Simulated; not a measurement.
# RhAl, PBE: a self-consistent calculation at fixed positions

Program: an electronic-structure code (development build), plane waves with its own PAW datasets. The cell is a known structure type with other elements put in, at an estimated volume. It was generated, and needn't be a real material.

## Input

Lengths are in Å, energies in eV and positions fractional. Keys for the starting density, mixing and convergence are left out.

```yaml
crystal:
  lattice:
    - [3.069773, 0.0, 0.0]
    - [0.0, 3.069773, 0.0]
    - [0.0, 0.0, 3.069773]
  atoms:
    - { symbol: Rh, position: [0.5, 0.5, 0.5] }
    - { symbol: Al, position: [0.0, 0.0, 0.0] }
kpoints:
  mp_grid: { grid: [6, 6, 6], shift: [0.5, 0.5, 0.5] }
magnetization:
  spin_polarized: false
scf:
  occupations: { method: fermi_dirac, width: 0.0571 }
  lower_state_search: "off"
hamiltonian:
  pseudopotentials: { kind: paw }
  xc: pbe
basis:
  ecutwfc: 420
```

## Result

- Free energy: -6942.4871 eV per cell, -3471.2436 eV per atom (its zero depends on the PAW datasets)
- Energy extrapolated to zero smearing: -6942.4829 eV per cell
- Valence electrons: 20
- k-points at the start of the run: 10
- Spin: not polarised

Electrons near each atom are the smooth valence density's integral over a sphere (radii in Å: Rh 1.40, Al 1.40). The spheres may overlap, only waves up to 11 Å⁻¹ are summed, and the values aren't ionic charges.

| Atom | Electrons |
|---|---|
| Rh 1 | 16.37 |
| Al 2 | 2.32 |

Long-wave Fourier components of the smooth valence density, as its integral over the cell times exp(-iG·r), in electrons:

| h k l | d, Å | Re | Im |
|---|---|---|---|
| 0 0 1 | 3.070 | -10.4 | 0.00 |
| 0 1 0 | 3.070 | -10.4 | 0.00 |
| 1 0 0 | 3.070 | -10.4 | 0.00 |
| 0 1 1 | 2.171 | 7.40 | 0.00 |
| 0 1 -1 | 2.171 | 7.40 | 0.00 |
| 1 0 1 | 2.171 | 7.40 | 0.00 |
| 1 0 -1 | 2.171 | 7.40 | 0.00 |
| 1 1 0 | 2.171 | 7.40 | 0.00 |
| 1 -1 0 | 2.171 | 7.40 | 0.00 |
| 1 1 1 | 1.772 | -5.58 | 0.00 |
| 1 1 -1 | 1.772 | -5.58 | 0.00 |
| 1 -1 1 | 1.772 | -5.58 | 0.00 |
| 1 -1 -1 | 1.772 | -5.58 | 0.00 |
| 0 0 2 | 1.535 | 3.85 | 0.00 |

This state isn't known to be the ground state.
